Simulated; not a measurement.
# O2TlCs2, PBE: a self-consistent calculation at fixed positions

Program: an electronic-structure code (development build), plane waves with its own PAW datasets. The cell is a known structure type with other elements put in, at an estimated volume. It was generated, and needn't be a real material.

## Input

Lengths are in Å, energies in eV and positions fractional. Keys for the starting density, mixing and convergence are left out.

```yaml
crystal:
  lattice:
    - [0.0, 4.422025, 0.0]
    - [4.422025, 0.0, 0.0]
    - [2.211012, 2.211012, -7.375124]
  atoms:
    - { symbol: O, position: [0.136, 0.136, 0.728] }
    - { symbol: O, position: [0.864, 0.864, 0.272] }
    - { symbol: Tl, position: [0.0, 0.0, 0.0] }
    - { symbol: Cs, position: [0.343, 0.343, 0.314] }
    - { symbol: Cs, position: [0.657, 0.657, 0.686] }
kpoints:
  mp_grid: { grid: [4, 4, 3], shift: [0.0, 0.0, 0.5] }
magnetization:
  spin_polarized: false
scf:
  occupations: { method: fermi_dirac }
  lower_state_search: "off"
hamiltonian:
  pseudopotentials: { kind: paw }
  xc: pbe
basis:
  ecutwfc: 420
```

## Result

- Free energy: -23919.5179 eV per cell, -4783.9036 eV per atom (its zero depends on the PAW datasets)
- Energy extrapolated to zero smearing: -23919.4677 eV per cell
- Valence electrons: 43
- k-points at the start of the run: 17
- Spin: not polarised

Electrons near each atom are the smooth valence density's integral over a sphere (radii in Å: O 0.95, Tl 1.40, Cs 1.40). The spheres may overlap, only waves up to 11 Å⁻¹ are summed, and the values aren't ionic charges.

| Atom | Electrons |
|---|---|
| O 1 | 5.54 |
| O 2 | 5.54 |
| Tl 3 | 11.52 |
| Cs 4 | 6.70 |
| Cs 5 | 6.70 |

Long-wave Fourier components of the smooth valence density, as its integral over the cell times exp(-iG·r), in electrons:

| h k l | d, Å | Re | Im |
|---|---|---|---|
| 0 0 1 | 7.375 | 4.10 | 0.00 |
| 0 1 0 | 4.236 | 10.6 | 0.00 |
| 0 1 1 | 4.236 | 10.6 | 0.00 |
| 1 0 0 | 4.236 | 10.6 | 0.00 |
| 1 0 1 | 4.236 | 10.6 | 0.00 |
| 0 0 2 | 3.688 | -7.58 | 0.00 |
| 0 1 2 | 3.288 | 6.43 | 0.00 |
| 1 0 2 | 3.288 | 6.43 | 0.00 |
| 0 1 -1 | 3.288 | 6.43 | 0.00 |
| 1 0 -1 | 3.288 | 6.43 | 0.00 |
| 1 1 1 | 3.127 | 23.0 | 0.00 |
| 1 -1 0 | 3.127 | 22.9 | 0.00 |
| 1 1 0 | 2.879 | 3.17 | 0.00 |
| 1 1 2 | 2.879 | 3.17 | 0.00 |

This state isn't known to be the ground state.
